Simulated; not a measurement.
# Hg2I4, PBE: a self-consistent calculation at fixed positions

Program: an electronic-structure code (development build), plane waves with its own PAW datasets. The cell is strained, with displaced atoms. It was generated, and needn't be a real material.

## Input

Lengths are in Å, energies in eV and positions fractional. Keys for the starting density, mixing and convergence are left out.

```yaml
crystal:
  lattice:
    - [4.4354, 0.001267, -0.029185]
    - [0.001267, 4.299502, 0.030509]
    - [-0.082792, 0.086548, 12.484988]
  atoms:
    - { symbol: Hg, position: [0.957578, 0.024444, 0.01135] }
    - { symbol: Hg, position: [0.481252, 0.533049, 0.506672] }
    - { symbol: I, position: [0.98913, 0.451708, 0.123725] }
    - { symbol: I, position: [0.022616, 0.486364, 0.641432] }
    - { symbol: I, position: [0.497748, 0.966917, 0.379568] }
    - { symbol: I, position: [0.461752, 0.056533, 0.869963] }
kpoints:
  mp_grid: { grid: [4, 4, 2], shift: [0.5, 0.0, 0.5] }
magnetization:
  spin_polarized: false
scf:
  occupations: { method: fermi_dirac }
  lower_state_search: "off"
hamiltonian:
  pseudopotentials: { kind: paw }
  xc: pbe
basis:
  ecutwfc: 420
```

## Result

- Free energy: -57678.4862 eV per cell, -9613.0810 eV per atom (its zero depends on the PAW datasets)
- Energy extrapolated to zero smearing: -57678.4862 eV per cell
- Valence electrons: 108
- k-points at the start of the run: 16
- Spin: not polarised

Electrons near each atom are the smooth valence density's integral over a sphere (radii in Å: Hg 1.40, I 1.40). The spheres may overlap, only waves up to 11 Å⁻¹ are summed, and the values aren't ionic charges.

| Atom | Electrons |
|---|---|
| Hg 1 | 18.81 |
| Hg 2 | 18.73 |
| I 3 | 15.31 |
| I 4 | 15.10 |
| I 5 | 15.22 |
| I 6 | 15.09 |

Long-wave Fourier components of the smooth valence density, as the integral over the cell of the density times exp(-iG·r), in electrons:

| h k l | d, Å | Re | Im |
|---|---|---|---|
| 0 0 1 | 12.483 | 0.61 | 1.40 |
| 0 0 2 | 6.242 | 32.1 | -3.67 |
| 1 0 0 | 4.435 | -0.26 | -1.98 |
| 0 1 0 | 4.299 | -0.27 | -5.91 |
| 1 0 -1 | 4.197 | 27.3 | 6.76 |
| 1 0 1 | 4.162 | 36.1 | 4.53 |
| 0 0 3 | 4.161 | 0.68 | -6.30 |
| 0 1 1 | 4.083 | 31.0 | -15.2 |
| 0 1 -1 | 4.047 | 25.2 | -9.47 |
| 1 0 -2 | 3.638 | -5.17 | 49.4 |
| 1 0 2 | 3.593 | -0.12 | -43.9 |
| 0 1 2 | 3.564 | -0.73 | 44.7 |
| 0 1 -2 | 3.518 | 5.03 | -41.9 |
| 0 0 4 | 3.121 | -15.8 | -2.04 |

This state isn't known to be the ground state.
